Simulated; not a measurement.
# TeCu2Ca2O6, r2SCAN: a self-consistent calculation at fixed positions

Program: an electronic-structure code (development build), plane waves with its own PAW datasets. The cell is a known structure type with other elements put in, at an estimated volume. It was generated, and needn't be a real material.

## Input

Lengths are in Å, energies in eV and positions fractional. Keys for the starting density, mixing and convergence are left out.

```yaml
crystal:
  lattice:
    - [2.88113647, 4.38040386, 0.0]
    - [2.88113647, -4.38040386, 0.0]
    - [2.41417825, 0.0, -5.48924136]
  atoms:
    - { symbol: Te, position: [0.0, 0.0, 0.0] }
    - { symbol: Cu, position: [0.66475, 0.33525, 0.0], spin: 1.0 }
    - { symbol: Cu, position: [0.33525, 0.66475, 0.0], spin: 1.0 }
    - { symbol: Ca, position: [0.18392, 0.81608, 0.5] }
    - { symbol: Ca, position: [0.81608, 0.18392, 0.5] }
    - { symbol: O, position: [0.3568, 0.0304, 0.7879] }
    - { symbol: O, position: [0.9696, 0.6432, 0.2121] }
    - { symbol: O, position: [0.6432, 0.9696, 0.2121] }
    - { symbol: O, position: [0.0304, 0.3568, 0.7879] }
    - { symbol: O, position: [0.7574, 0.7574, 0.836] }
    - { symbol: O, position: [0.2426, 0.2426, 0.164] }
kpoints:
  mp_grid: { grid: [4, 4, 4], shift: [0.5, 0.5, 0.5] }
magnetization:
  spin_polarized: true
scf:
  occupations: { method: fermi_dirac }
hamiltonian:
  pseudopotentials: { kind: paw }
  xc: r2scan
basis:
  ecutwfc: 500
```

## Result

- Free energy: -27313.6893 eV per cell, -2483.0627 eV per atom (its zero depends on the PAW datasets)
- Energy extrapolated to zero smearing: -27313.6517 eV per cell
- Valence electrons: 110
- k-points at the start of the run: 20
- Spin: collinear
- Total spin moment of the cell: about 0.1 μB

Electrons near each atom are the smooth valence density's integral over a sphere (radii in Å: Te 1.40, Cu 1.40, Ca 1.40, O 0.95). The spheres may overlap, only waves up to 11 Å⁻¹ are summed, and the values aren't ionic charges. The spin moments are the program's own, from other spheres that don't overlap.

| Atom | Electrons | Spin moment, μB |
|---|---|---|
| Te 1 | 15.12 | 0.00 |
| Cu 2 | 18.98 | 0.07 |
| Cu 3 | 18.98 | 0.07 |
| Ca 4 | 8.57 | 0.00 |
| Ca 5 | 8.57 | 0.00 |
| O 6 | 5.80 | 0.00 |
| O 7 | 5.80 | 0.00 |
| O 8 | 5.80 | 0.00 |
| O 9 | 5.80 | 0.00 |
| O 10 | 5.77 | 0.01 |
| O 11 | 5.77 | 0.01 |

Long-wave Fourier components of the smooth valence density, as its integral over the cell times exp(-iG·r), in electrons:

| h k l | d, Å | Re | Im |
|---|---|---|---|
| 0 0 1 | 5.489 | 42.8 | 0.00 |
| 0 1 0 | 4.519 | 5.13 | 0.00 |
| 1 0 0 | 4.519 | 5.13 | 0.00 |
| 1 -1 0 | 4.380 | -13.1 | 0.00 |
| 0 1 1 | 4.289 | -8.81 | 0.00 |
| 1 0 1 | 4.289 | -8.81 | 0.00 |
| 1 -1 1 | 3.424 | 6.54 | 0.00 |
| 1 -1 -1 | 3.424 | 6.54 | 0.00 |
| 0 1 -1 | 3.016 | -10.2 | 0.00 |
| 1 0 -1 | 3.016 | -10.2 | 0.00 |
| 1 1 1 | 2.871 | 29.2 | 0.00 |
| 0 1 2 | 2.816 | -8.36 | 0.00 |
| 1 0 2 | 2.816 | -8.36 | 0.00 |
| 0 0 2 | 2.745 | 27.5 | 0.00 |

This state isn't known to be the ground state.
